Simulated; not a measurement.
# Nb4Ni2Se10, PBE: a self-consistent calculation at fixed positions

Program: an electronic-structure code (development build), plane waves with its own PAW datasets. The cell is a known structure type with other elements put in, at an estimated volume. It was generated, and needn't be a real material.

## Input

Lengths are in Å, energies in eV and positions fractional. Keys for the starting density, mixing and convergence are left out.

```yaml
crystal:
  lattice:
    - [3.447429, 0.0, 0.0]
    - [0.0, 5.866748, 0.0]
    - [-0.143925, 0.0, 15.558408]
  atoms:
    - { symbol: Nb, position: [0.7559, 0.5182, 0.88681] }
    - { symbol: Nb, position: [0.7441, 0.5182, 0.61319] }
    - { symbol: Nb, position: [0.2441, 0.4818, 0.11319] }
    - { symbol: Nb, position: [0.2559, 0.4818, 0.38681] }
    - { symbol: Ni, position: [0.25, 0.533, 0.75] }
    - { symbol: Ni, position: [0.75, 0.467, 0.25] }
    - { symbol: Se, position: [0.2441, 0.257, 0.96328] }
    - { symbol: Se, position: [0.2559, 0.257, 0.53672] }
    - { symbol: Se, position: [0.7559, 0.743, 0.03672] }
    - { symbol: Se, position: [0.7441, 0.743, 0.46328] }
    - { symbol: Se, position: [0.2465, 0.818, 0.85148] }
    - { symbol: Se, position: [0.2535, 0.818, 0.64852] }
    - { symbol: Se, position: [0.7535, 0.182, 0.14852] }
    - { symbol: Se, position: [0.7465, 0.182, 0.35148] }
    - { symbol: Se, position: [0.75, 0.259, 0.75] }
    - { symbol: Se, position: [0.25, 0.741, 0.25] }
kpoints:
  mp_grid: { grid: [5, 3, 2], shift: [0.5, 0.5, 0.0] }
magnetization:
  spin_polarized: false
scf:
  occupations: { method: fermi_dirac }
  lower_state_search: "off"
hamiltonian:
  pseudopotentials: { kind: paw }
  xc: pbe
basis:
  ecutwfc: 420
```

## Result

- Free energy: -84590.5590 eV per cell, -5286.9099 eV per atom (its zero depends on the PAW datasets)
- Energy extrapolated to zero smearing: -84590.4943 eV per cell
- Valence electrons: 248
- k-points at the start of the run: 12
- Spin: not polarised

Electrons near each atom are the smooth valence density's integral over a sphere (radii in Å: Nb 1.40, Ni 1.38, Se 1.40). The spheres may overlap, only waves up to 11 Å⁻¹ are summed, and the values aren't ionic charges.

| Atom | Electrons |
|---|---|
| Nb 1 | 11.49 |
| Nb 2 | 11.49 |
| Nb 3 | 11.49 |
| Nb 4 | 11.49 |
| Ni 5 | 18.17 |
| Ni 6 | 18.17 |
| Se 7 | 15.12 |
| Se 8 | 15.12 |
| Se 9 | 15.12 |
| Se 10 | 15.12 |
| Se 11 | 15.19 |
| Se 12 | 15.19 |
| Se 13 | 15.19 |
| Se 14 | 15.19 |
| Se 15 | 15.15 |
| Se 16 | 15.15 |

Long-wave Fourier components of the smooth valence density, as its integral over the cell times exp(-iG·r), in electrons:

| h k l | d, Å | Re | Im |
|---|---|---|---|
| 0 0 2 | 7.779 | -21.2 | 0.00 |
| 0 1 0 | 5.867 | -55.4 | 0.00 |
| 0 1 1 | 5.489 | -10.1 | 0.00 |
| 0 1 -1 | 5.489 | 10.1 | 0.00 |
| 0 1 2 | 4.684 | 18.4 | 0.00 |
| 0 1 -2 | 4.684 | 18.4 | 0.00 |
| 0 0 4 | 3.890 | 11.1 | 0.00 |
| 0 1 3 | 3.886 | -5.37 | 0.00 |
| 0 1 -3 | 3.886 | 5.37 | 0.00 |
| 1 0 -1 | 3.372 | -30.5 | 0.00 |
| 1 0 1 | 3.359 | 36.8 | 0.00 |
| 0 1 4 | 3.242 | -18.0 | 0.00 |
| 0 1 -4 | 3.242 | -18.0 | 0.00 |
| 1 1 0 | 2.972 | 20.1 | 0.00 |

This state isn't known to be the ground state.
